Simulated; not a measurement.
# Zn2AgAu, PBE0: a self-consistent calculation at fixed positions

Program: an electronic-structure code (development build), plane waves with its own PAW datasets. The cell is strained, with displaced atoms. It was generated, and needn't be a real material.

## Input

Lengths are in Å, energies in eV and positions fractional. Keys for the starting density, mixing and convergence are left out.

```yaml
crystal:
  lattice:
    - [0.004797, 3.108582, 3.135855]
    - [3.199608, -0.01482, 3.155471]
    - [3.195493, 3.124083, -0.010705]
  atoms:
    - { symbol: Zn, position: [0.262345, 0.264504, 0.223191] }
    - { symbol: Zn, position: [0.709561, 0.729292, 0.793521] }
    - { symbol: Ag, position: [0.973032, 0.983925, 0.978377] }
    - { symbol: Au, position: [0.548321, 0.484449, 0.504284] }
kpoints:
  mp_grid: { grid: [4, 3, 3], shift: [0, 0, 0] }
magnetization:
  spin_polarized: false
scf:
  occupations: { method: fermi_dirac }
hamiltonian:
  pseudopotentials: { kind: paw }
  xc: pbe0
basis:
  ecutwfc: 420
```

## Result

The hybrid ran on the mesh above. Its free energy and density were then corrected to a 5×5×5 mesh, by adding the change that a PBE run showed between the two meshes.

- Free energy: -27381.0772 eV per cell, -6845.2693 eV per atom (its zero depends on the PAW datasets)
- Valence electrons: 62
- k-points at the start of the run: 19
- Spin: not polarised

Electrons near each atom are the smooth valence density's integral over a sphere (radii in Å: Zn 1.40, Ag 1.40, Au 1.40). The spheres may overlap, only waves up to 11 Å⁻¹ are summed, and the values aren't ionic charges.

| Atom | Electrons |
|---|---|
| Zn 1 | 11.33 |
| Zn 2 | 11.36 |
| Ag 3 | 18.25 |
| Au 4 | 18.02 |

Long-wave Fourier components of the smooth valence density, as its integral over the cell times exp(-iG·r), in electrons:

| h k l | d, Å | Re | Im |
|---|---|---|---|
| 0 1 0 | 3.659 | -1.38 | 0.07 |
| 0 0 1 | 3.653 | 4.63 | 2.09 |
| 1 1 1 | 3.636 | 0.92 | 8.84 |
| 1 0 0 | 3.629 | -1.94 | 6.19 |
| 0 1 1 | 3.195 | 7.84 | 4.56 |
| 1 1 0 | 3.151 | 8.01 | -0.81 |
| 1 0 1 | 3.124 | 6.66 | -0.65 |
| 1 2 1 | 2.247 | 30.5 | 4.59 |
| 1 0 -1 | 2.240 | 30.5 | -0.13 |
| 1 1 2 | 2.234 | 30.0 | 2.85 |
| 1 -1 0 | 2.233 | 31.1 | -1.64 |
| 0 1 -1 | 2.229 | 30.9 | 1.65 |
| 2 1 1 | 2.208 | 28.3 | 2.90 |
| 0 2 1 | 1.923 | 1.00 | 1.54 |

This state isn't known to be the ground state.
